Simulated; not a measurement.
# Pd4Se8, LDA: a self-consistent calculation at fixed positions

Program: an electronic-structure code (development build), plane waves with its own PAW datasets. The cell matches entry 4310736 of the Crystallography Open Database, at 0.999 times its volume per atom.

## Input

Lengths are in Å, energies in eV and positions fractional. Keys for the starting density, mixing and convergence are left out.

```yaml
crystal:
  lattice:
    - [5.7431696, 0.0, 0.0]
    - [0.0, 5.86531578, 0.0]
    - [0.0, 0.0, 7.6912113]
  atoms:
    - { symbol: Pd, position: [0.0, 0.0, 0.0] }
    - { symbol: Pd, position: [0.5, 0.0, 0.5] }
    - { symbol: Pd, position: [0.5, 0.5, 0.0] }
    - { symbol: Pd, position: [0.0, 0.5, 0.5] }
    - { symbol: Se, position: [0.11125, 0.11799, 0.40573] }
    - { symbol: Se, position: [0.38875, 0.88201, 0.90573] }
    - { symbol: Se, position: [0.61125, 0.38201, 0.59427] }
    - { symbol: Se, position: [0.88875, 0.61799, 0.09427] }
    - { symbol: Se, position: [0.88875, 0.88201, 0.59427] }
    - { symbol: Se, position: [0.61125, 0.11799, 0.09427] }
    - { symbol: Se, position: [0.38875, 0.61799, 0.40573] }
    - { symbol: Se, position: [0.11125, 0.38201, 0.90573] }
kpoints:
  mp_grid: { grid: [3, 3, 3], shift: [0.5, 0.5, 0.0] }
magnetization:
  spin_polarized: false
scf:
  occupations: { method: fermi_dirac }
  lower_state_search: "off"
hamiltonian:
  pseudopotentials: { kind: paw }
  xc: lda
basis:
  ecutwfc: 420
```

## Result

- Free energy: -70447.7034 eV per cell, -5870.6420 eV per atom (its zero depends on the PAW datasets)
- Energy extrapolated to zero smearing: -70447.6702 eV per cell
- Valence electrons: 200
- k-points at the start of the run: 8
- Spin: not polarised

Electrons near each atom are the smooth valence density's integral over a sphere (radii in Å: Pd 1.40, Se 1.40). The spheres may overlap, only waves up to 11 Å⁻¹ are summed, and the values aren't ionic charges.

| Atom | Electrons |
|---|---|
| Pd 1 | 17.44 |
| Pd 2 | 17.44 |
| Pd 3 | 17.44 |
| Pd 4 | 17.44 |
| Se 5 | 15.08 |
| Se 6 | 15.08 |
| Se 7 | 15.08 |
| Se 8 | 15.08 |
| Se 9 | 15.08 |
| Se 10 | 15.08 |
| Se 11 | 15.08 |
| Se 12 | 15.08 |

Long-wave Fourier components of the smooth valence density, as its integral over the cell times exp(-iG·r), in electrons:

| h k l | d, Å | Re | Im |
|---|---|---|---|
| 0 0 2 | 3.846 | 91.7 | 0.00 |
| 1 1 1 | 3.620 | 7.83 | 0.00 |
| 1 1 -1 | 3.620 | 7.83 | 0.00 |
| 1 -1 1 | 3.620 | 7.83 | 0.00 |
| 1 -1 -1 | 3.620 | 7.83 | 0.00 |
| 1 0 2 | 3.195 | 53.3 | 0.00 |
| 1 0 -2 | 3.195 | -53.3 | 0.00 |
| 0 2 0 | 2.933 | 53.4 | 0.00 |
| 2 0 0 | 2.872 | 59.5 | 0.00 |
| 1 1 2 | 2.806 | 39.6 | 0.00 |
| 1 1 -2 | 2.806 | -39.6 | 0.00 |
| 1 -1 2 | 2.806 | -39.6 | 0.00 |
| 1 -1 -2 | 2.806 | 39.6 | 0.00 |
| 0 2 1 | 2.740 | -45.4 | 0.00 |

This state isn't known to be the ground state.
